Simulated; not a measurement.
# SnIr2N2H4, a composed functional: a self-consistent calculation at fixed positions

Program: an electronic-structure code (development build), plane waves with its own PAW datasets. The cell is a known structure type with other elements put in, at an estimated volume. It was generated, and needn't be a real material.

## Input

Lengths are in Å, energies in eV and positions fractional. Keys for the starting density, mixing and convergence are left out.

```yaml
crystal:
  lattice:
    - [0.0, 3.345087, 0.0]
    - [5.505125, -1.672544, 0.0]
    - [1.405651, 0.0, -4.99643]
  atoms:
    - { symbol: Sn, position: [0.0, 0.0, 0.0] }
    - { symbol: Ir, position: [0.8812, 0.7624, 0.7537] }
    - { symbol: Ir, position: [0.1188, 0.2376, 0.2463] }
    - { symbol: "N", position: [0.6067, 0.2134, 0.7706] }
    - { symbol: "N", position: [0.3933, 0.7866, 0.2294] }
    - { symbol: H, position: [0.61, 0.22, 0.566] }
    - { symbol: H, position: [0.39, 0.78, 0.434] }
    - { symbol: H, position: [0.701, 0.402, 0.7762] }
    - { symbol: H, position: [0.299, 0.598, 0.2238] }
kpoints:
  mp_grid: { grid: [6, 4, 4], shift: [0.0, 0.0, 0.0] }
magnetization:
  spin_polarized: false
scf:
  occupations: { method: fermi_dirac, width: 0.0155 }
  lower_state_search: "off"
hamiltonian:
  pseudopotentials: { kind: paw }
  xc: { exchange: r2scan, correlation: pbe }
basis:
  ecutwfc: 500
```

## Result

- Free energy: -30752.5415 eV per cell, -3416.9491 eV per atom (its zero depends on the PAW datasets)
- Energy extrapolated to zero smearing: -30752.5393 eV per cell
- Valence electrons: 62
- k-points at the start of the run: 52
- Spin: not polarised

Electrons near each atom are the smooth valence density's integral over a sphere (radii in Å: Sn 1.40, Ir 1.40, N 1.02, H 0.66). The spheres may overlap, only waves up to 11 Å⁻¹ are summed, and the values aren't ionic charges.

| Atom | Electrons |
|---|---|
| Sn 1 | 13.99 |
| Ir 2 | 16.26 |
| Ir 3 | 16.26 |
| N 4 | 5.27 |
| N 5 | 5.27 |
| H 6 | 0.92 |
| H 7 | 0.92 |
| H 8 | 0.95 |
| H 9 | 0.95 |

Long-wave Fourier components of the smooth valence density, as its integral over the cell times exp(-iG·r), in electrons:

| h k l | d, Å | Re | Im |
|---|---|---|---|
| 0 1 0 | 5.299 | 14.7 | 0.00 |
| 0 0 1 | 4.996 | 11.8 | 0.00 |
| 0 1 1 | 4.256 | -6.09 | 0.00 |
| 0 1 -1 | 3.225 | 21.8 | 0.00 |
| 1 0 0 | 3.190 | 17.3 | 0.00 |
| 1 -1 0 | 3.190 | 17.3 | 0.00 |
| 1 -1 -1 | 2.794 | -9.86 | 0.00 |
| 1 0 1 | 2.794 | -9.86 | 0.00 |
| 0 2 1 | 2.658 | 5.99 | 0.00 |
| 0 2 0 | 2.650 | -16.2 | 0.00 |
| 1 0 -1 | 2.595 | 24.2 | 0.00 |
| 1 -1 1 | 2.595 | 24.2 | 0.00 |
| 0 1 2 | 2.541 | 5.25 | 0.00 |
| 0 0 2 | 2.498 | -15.5 | 0.00 |

This state isn't known to be the ground state.
